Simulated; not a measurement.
# Ba2O6NaMg, a composed functional: a self-consistent calculation at fixed positions

Program: an electronic-structure code (development build), plane waves with its own PAW datasets. The cell is a known structure type with other elements put in, at an estimated volume. It was generated, and needn't be a real material.

## Input

Lengths are in Å, energies in eV and positions fractional. Keys for the starting density, mixing and convergence are left out.

```yaml
crystal:
  lattice:
    - [0.0, 4.115543, 4.115543]
    - [4.115543, 0.0, 4.115543]
    - [4.115543, 4.115543, 0.0]
  atoms:
    - { symbol: Ba, position: [0.25, 0.25, 0.25] }
    - { symbol: Ba, position: [0.75, 0.75, 0.75] }
    - { symbol: O, position: [0.7744, 0.2256, 0.2256] }
    - { symbol: O, position: [0.2256, 0.7744, 0.2256] }
    - { symbol: O, position: [0.2256, 0.7744, 0.7744] }
    - { symbol: O, position: [0.7744, 0.2256, 0.7744] }
    - { symbol: O, position: [0.2256, 0.2256, 0.7744] }
    - { symbol: O, position: [0.7744, 0.7744, 0.2256] }
    - { symbol: Na, position: [0.5, 0.5, 0.5] }
    - { symbol: Mg, position: [0.0, 0.0, 0.0] }
kpoints:
  mp_grid: { grid: [4, 4, 4], shift: [0.0, 0.0, 0.0] }
magnetization:
  spin_polarized: false
scf:
  occupations: { method: fermi_dirac }
  lower_state_search: "off"
hamiltonian:
  pseudopotentials: { kind: paw }
  xc: { exchange: rpw86, correlation: none }
basis:
  ecutwfc: 420
```

## Result

- Free energy: -18644.1955 eV per cell, -1864.4195 eV per atom (its zero depends on the PAW datasets)
- Energy extrapolated to zero smearing: -18643.9308 eV per cell
- Valence electrons: 75
- k-points at the start of the run: 8
- Spin: not polarised

Electrons near each atom are the smooth valence density's integral over a sphere (radii in Å: Ba 1.40, O 0.95, Na 1.40, Mg 1.40). The spheres may overlap, only waves up to 11 Å⁻¹ are summed, and the values aren't ionic charges.

| Atom | Electrons |
|---|---|
| Ba 1 | 7.34 |
| Ba 2 | 7.34 |
| O 3 | 5.51 |
| O 4 | 5.51 |
| O 5 | 5.51 |
| O 6 | 5.51 |
| O 7 | 5.51 |
| O 8 | 5.51 |
| Na 9 | 8.73 |
| Mg 10 | 11.63 |

Long-wave Fourier components of the smooth valence density, as its integral over the cell times exp(-iG·r), in electrons:

| h k l | d, Å | Re | Im |
|---|---|---|---|
| 0 0 1 | 4.752 | 5.60 | 0.00 |
| 0 1 0 | 4.752 | 5.60 | 0.00 |
| 1 0 0 | 4.752 | 5.60 | 0.00 |
| 1 1 1 | 4.752 | 5.60 | 0.00 |
| 0 1 1 | 4.115 | 15.7 | 0.00 |
| 1 0 1 | 4.115 | 15.7 | 0.00 |
| 1 1 0 | 4.115 | 15.7 | 0.00 |
| 0 1 -1 | 2.910 | 12.2 | 0.00 |
| 1 0 -1 | 2.910 | 12.2 | 0.00 |
| 1 1 2 | 2.910 | 12.2 | 0.00 |
| 1 2 1 | 2.910 | 12.2 | 0.00 |
| 1 -1 0 | 2.910 | 12.2 | 0.00 |
| 2 1 1 | 2.910 | 12.2 | 0.00 |
| 0 1 2 | 2.482 | -0.62 | 0.00 |

This state isn't known to be the ground state.
